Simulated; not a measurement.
# S4Al2Cu2, r2SCAN +U: a self-consistent calculation at fixed positions

Program: an electronic-structure code (development build), plane waves with its own PAW datasets. The cell matches entry 1542201 of the Crystallography Open Database, at 1.027 times its volume per atom.

## Input

Lengths are in Å, energies in eV and positions fractional. Keys for the starting density, mixing and convergence are left out.

```yaml
crystal:
  lattice:
    - [-2.67942606, 2.67942606, 5.25595247]
    - [2.67942606, -2.67942606, 5.25595247]
    - [2.67942606, 2.67942606, -5.25595247]
  atoms:
    - { symbol: S, position: [0.375, 0.395, 0.52] }
    - { symbol: S, position: [0.605, 0.125, 0.98] }
    - { symbol: S, position: [0.875, 0.855, 0.48] }
    - { symbol: S, position: [0.145, 0.625, 0.02] }
    - { symbol: Al, position: [0.5, 0.5, 0.0] }
    - { symbol: Al, position: [0.25, 0.75, 0.5] }
    - { symbol: Cu, position: [0.0, 0.0, 0.0] }
    - { symbol: Cu, position: [0.75, 0.25, 0.5] }
kpoints:
  mp_grid: { grid: [4, 4, 5], shift: [0.0, 0.0, 0.5] }
magnetization:
  spin_polarized: false
scf:
  occupations: { method: fermi_dirac }
hamiltonian:
  pseudopotentials: { kind: paw }
  xc: r2scan
  hubbard:
    projectors: all-electron-ortho-atomic
    sites: [{ species: Cu, l: d, u_eff: 2.28 }]
basis:
  ecutwfc: 500
```

## Result

- Free energy: -17973.9122 eV per cell, -2246.7390 eV per atom (its zero depends on the PAW datasets)
- Energy extrapolated to zero smearing: -17973.9122 eV per cell
- Valence electrons: 68
- k-points at the start of the run: 27
- Spin: not polarised

Electrons near each atom are the smooth valence density's integral over a sphere (radii in Å: S 1.32, Al 1.40, Cu 1.40). The spheres may overlap, only waves up to 11 Å⁻¹ are summed, and the values aren't ionic charges.

| Atom | Electrons |
|---|---|
| S 1 | 5.57 |
| S 2 | 5.57 |
| S 3 | 5.57 |
| S 4 | 5.57 |
| Al 5 | 2.54 |
| Al 6 | 2.54 |
| Cu 7 | 18.62 |
| Cu 8 | 18.62 |

Eigenvalues of the Hubbard occupation matrices (for one spin):

- Cu 7 3d: 0.98 0.98 0.98 0.99 0.99
- Cu 8 3d: 0.98 0.98 0.98 0.99 0.99

Long-wave Fourier components of the smooth valence density, as its integral over the cell times exp(-iG·r), in electrons:

| h k l | d, Å | Re | Im |
|---|---|---|---|
| 0 1 0 | 4.774 | 14.7 | -14.7 |
| 0 1 -1 | 4.774 | 14.7 | 14.7 |
| 1 0 0 | 4.774 | 14.7 | 14.7 |
| 1 0 -1 | 4.774 | 14.7 | -14.7 |
| 0 2 -1 | 3.074 | 30.5 | -11.0 |
| 1 1 0 | 3.074 | 30.5 | 11.0 |
| 1 1 -2 | 3.074 | 30.5 | 11.0 |
| 2 0 -1 | 3.074 | 30.5 | -11.0 |
| 1 2 -2 | 2.933 | 14.6 | -14.6 |
| 1 2 -1 | 2.933 | 14.6 | 14.6 |
| 2 1 -2 | 2.933 | 14.6 | 14.6 |
| 2 1 -1 | 2.933 | 14.6 | -14.6 |
| 1 -1 1 | 2.679 | 19.9 | 0.00 |
| 1 -1 -1 | 2.679 | 19.9 | 0.00 |

This state isn't known to be the ground state.
